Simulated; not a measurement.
# MgSnCuCr2Mn6C2, r2SCAN: a self-consistent calculation at fixed positions

Program: an electronic-structure code (development build), plane waves with its own PAW datasets. The cell is a stack of two films. It was generated, and needn't be a real material.

## Input

Lengths are in Å, energies in eV and positions fractional. Keys for the starting density, mixing and convergence are left out.

```yaml
crystal:
  lattice:
    - [4.908609, 0.04595, 0.059635]
    - [-2.413633, 4.34966, -0.024118]
    - [0.111795, 0.012072, 8.780275]
  atoms:
    - { symbol: Mg, position: [0.025207, 0.176617, 0.24703] }
    - { symbol: Sn, position: [0.319342, 0.816335, 0.158031] }
    - { symbol: Cu, position: [0.679594, 0.485596, 0.075066] }
    - { symbol: Cr, position: [0.862688, 0.687266, 0.582474] }
    - { symbol: Cr, position: [0.543426, 0.997822, 0.882514] }
    - { symbol: Mn, position: [0.314911, 0.156479, 0.566371] }
    - { symbol: Mn, position: [0.549856, 0.468125, 0.844569] }
    - { symbol: Mn, position: [0.100578, 0.517121, 0.901119] }
    - { symbol: Mn, position: [0.831412, 0.224399, 0.621577] }
    - { symbol: C, position: [0.198764, 0.347077, 0.727668] }
    - { symbol: C, position: [0.559772, 0.049673, 0.441677] }
    - { symbol: Mn, position: [0.021547, 0.007108, 0.861362] }
    - { symbol: Mn, position: [0.364073, 0.677001, 0.604739] }
kpoints:
  mp_grid: { grid: [4, 4, 2], shift: [0.5, 0.0, 0.5] }
magnetization:
  spin_polarized: false
scf:
  occupations: { method: gaussian, width: 0.0578 }
  lower_state_search: "off"
hamiltonian:
  pseudopotentials: { kind: paw }
  xc: r2scan
basis:
  ecutwfc: 500
```

## Result

- Free energy: -45276.6179 eV per cell, -3482.8168 eV per atom (its zero depends on the PAW datasets)
- Energy extrapolated to zero smearing: -45276.6051 eV per cell
- Valence electrons: 169
- k-points at the start of the run: 16
- Spin: not polarised

Electrons near each atom are the smooth valence density's integral over a sphere (radii in Å: Mg 1.40, Sn 1.40, Cu 1.40, Cr 1.40, Mn 1.40, C 1.06). The spheres may overlap, only waves up to 11 Å⁻¹ are summed, and the values aren't ionic charges.

| Atom | Electrons |
|---|---|
| Mg 1 | 8.74 |
| Sn 2 | 12.32 |
| Cu 3 | 18.65 |
| Cr 4 | 13.51 |
| Cr 5 | 13.70 |
| Mn 6 | 15.40 |
| Mn 7 | 15.44 |
| Mn 8 | 15.19 |
| Mn 9 | 15.40 |
| C 10 | 4.54 |
| C 11 | 3.65 |
| Mn 12 | 15.04 |
| Mn 13 | 15.29 |

Long-wave Fourier components of the smooth valence density, as its integral over the cell times exp(-iG·r), in electrons:

| h k l | d, Å | Re | Im |
|---|---|---|---|
| 0 0 1 | 8.778 | 12.0 | 44.8 |
| 0 0 2 | 4.389 | 12.9 | -18.6 |
| 0 1 0 | 4.372 | -9.21 | -5.21 |
| 1 0 0 | 4.314 | -5.48 | -1.07 |
| 1 -1 0 | 4.245 | -2.38 | -5.17 |
| 0 1 1 | 3.917 | -10.4 | 0.93 |
| 0 1 -1 | 3.910 | -18.6 | 8.32 |
| 1 0 1 | 3.907 | -4.46 | 7.17 |
| 1 -1 1 | 3.853 | -5.75 | -2.67 |
| 1 0 -1 | 3.837 | -4.24 | 7.54 |
| 1 -1 -1 | 3.792 | 5.09 | -11.4 |
| 1 0 2 | 3.112 | -4.27 | 13.2 |
| 0 1 2 | 3.101 | -2.93 | 18.1 |
| 0 1 -2 | 3.094 | -16.3 | -7.06 |

This state isn't known to be the ground state.
